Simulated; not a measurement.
# Cs2Ni2Cl6, a composed functional: a self-consistent calculation at fixed positions

Program: an electronic-structure code (development build), plane waves with its own PAW datasets. The cell is strained, with displaced atoms. It was generated, and needn't be a real material.

## Input

Lengths are in Å, energies in eV and positions fractional. Keys for the starting density, mixing and convergence are left out.

```yaml
crystal:
  lattice:
    - [7.259624, -0.012667, 0.104535]
    - [-3.640782, 6.217621, 0.073487]
    - [0.086648, 0.120362, 6.106435]
  atoms:
    - { symbol: Cs, position: [0.340145, 0.652203, 0.733844] }
    - { symbol: Cs, position: [0.654702, 0.320693, 0.251606] }
    - { symbol: Ni, position: [0.980825, 0.992941, 0.007723] }
    - { symbol: Ni, position: [0.981709, 0.989901, 0.499521] }
    - { symbol: Cl, position: [0.175574, 0.304807, 0.245022] }
    - { symbol: Cl, position: [0.85077, 0.152032, 0.733232] }
    - { symbol: Cl, position: [0.684062, 0.858831, 0.248] }
    - { symbol: Cl, position: [0.864007, 0.687773, 0.755451] }
    - { symbol: Cl, position: [0.16461, 0.839171, 0.233279] }
    - { symbol: Cl, position: [0.317521, 0.16951, 0.731711] }
kpoints:
  mp_grid: { grid: [3, 3, 3], shift: [0.5, 0.0, 0.5] }
magnetization:
  spin_polarized: false
scf:
  occupations: { method: fermi_dirac }
  lower_state_search: "off"
hamiltonian:
  pseudopotentials: { kind: paw }
  xc: { exchange: slater, correlation: lda }
basis:
  ecutwfc: 420
```

## Result

- Free energy: -28831.0185 eV per cell, -2883.1019 eV per atom (its zero depends on the PAW datasets)
- Energy extrapolated to zero smearing: -28830.7919 eV per cell
- Valence electrons: 96
- k-points at the start of the run: 14
- Spin: not polarised

Electrons near each atom are the smooth valence density's integral over a sphere (radii in Å: Cs 1.40, Ni 1.38, Cl 1.28). The spheres may overlap, only waves up to 11 Å⁻¹ are summed, and the values aren't ionic charges.

| Atom | Electrons |
|---|---|
| Cs 1 | 6.66 |
| Cs 2 | 6.66 |
| Ni 3 | 17.26 |
| Ni 4 | 17.29 |
| Cl 5 | 6.14 |
| Cl 6 | 6.17 |
| Cl 7 | 6.17 |
| Cl 8 | 6.14 |
| Cl 9 | 6.11 |
| Cl 10 | 6.12 |

Long-wave Fourier components of the smooth valence density, as its integral over the cell times exp(-iG·r), in electrons:

| h k l | d, Å | Re | Im |
|---|---|---|---|
| 1 -1 0 | 6.277 | 35.7 | 2.34 |
| 1 0 0 | 6.253 | 34.0 | 2.57 |
| 0 1 0 | 6.208 | 35.5 | 0.68 |
| 0 0 1 | 6.101 | -0.98 | -0.92 |
| 1 0 1 | 4.468 | 1.87 | 0.92 |
| 0 1 1 | 4.441 | -1.62 | -1.50 |
| 1 -1 1 | 4.385 | -1.66 | -0.48 |
| 1 -1 -1 | 4.365 | 1.59 | -0.64 |
| 1 0 -1 | 4.272 | -0.45 | -0.54 |
| 0 1 -1 | 4.267 | 1.35 | 3.03 |
| 2 -1 0 | 3.629 | 27.9 | 2.94 |
| 1 -2 0 | 3.602 | 28.8 | 2.86 |
| 1 1 0 | 3.588 | 28.3 | 7.29 |
| 1 1 1 | 3.161 | -0.12 | -0.75 |

This state isn't known to be the ground state.
